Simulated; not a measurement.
# YOs2Si2, PBE: a self-consistent calculation at fixed positions

Program: an electronic-structure code (development build), plane waves with its own PAW datasets. The cell is a slab in vacuum. It was generated, and needn't be a real material.

## Input

Lengths are in Å, energies in eV and positions fractional. Keys for the starting density, mixing and convergence are left out.

```yaml
crystal:
  lattice:
    - [4.096111, 0.0, 0.0]
    - [0.080008, -4.139527, 0.0]
    - [0.0, 0.0, 17.933619]
  atoms:
    - { symbol: "Y", position: [0.146899, 0.806275, 0.10278] }
    - { symbol: Os, position: [0.725823, 0.813698, 0.25012] }
    - { symbol: Os, position: [0.159352, 0.369432, 0.227597] }
    - { symbol: Si, position: [0.701354, 0.280536, 0.169112] }
    - { symbol: Si, position: [0.712218, 0.335052, 0.024327] }
kpoints:
  mp_grid: { grid: [5, 4, 1], shift: [0.5, 0.5, 0.0] }
magnetization:
  spin_polarized: false
scf:
  occupations: { method: fermi_dirac }
  lower_state_search: "off"
hamiltonian:
  pseudopotentials: { kind: paw }
  xc: pbe
basis:
  ecutwfc: 420
```

## Result

- Free energy: -27885.4879 eV per cell, -5577.0976 eV per atom (its zero depends on the PAW datasets)
- Energy extrapolated to zero smearing: -27885.3715 eV per cell
- Valence electrons: 51
- k-points at the start of the run: 10
- Spin: not polarised

Electrons near each atom are the smooth valence density's integral over a sphere (radii in Å: Y 1.40, Os 1.40, Si 1.40). The spheres may overlap, only waves up to 11 Å⁻¹ are summed, and the values aren't ionic charges.

| Atom | Electrons |
|---|---|
| Y 1 | 8.84 |
| Os 2 | 14.61 |
| Os 3 | 14.93 |
| Si 4 | 4.08 |
| Si 5 | 2.92 |

Long-wave Fourier components of the smooth valence density, as its integral over the cell times exp(-iG·r), in electrons:

| h k l | d, Å | Re | Im |
|---|---|---|---|
| 0 0 1 | 17.934 | 16.4 | -41.7 |
| 0 0 2 | 8.967 | -25.1 | -17.6 |
| 0 0 3 | 5.978 | -9.19 | 16.9 |
| 0 0 4 | 4.483 | 16.9 | 3.53 |
| 0 1 0 | 4.139 | -2.45 | 5.00 |
| 1 0 0 | 4.095 | 7.79 | -0.03 |
| 0 1 1 | 4.034 | 3.79 | 3.75 |
| 0 1 -1 | 4.034 | -4.56 | -0.99 |
| 1 0 1 | 3.993 | 3.82 | -9.34 |
| 1 0 -1 | 3.993 | 3.10 | 3.51 |
| 0 1 2 | 3.758 | 4.60 | -0.74 |
| 0 1 -2 | 3.758 | 1.14 | -1.76 |
| 1 0 2 | 3.725 | -8.68 | -7.49 |
| 1 0 -2 | 3.725 | 2.39 | 2.27 |

This state isn't known to be the ground state.
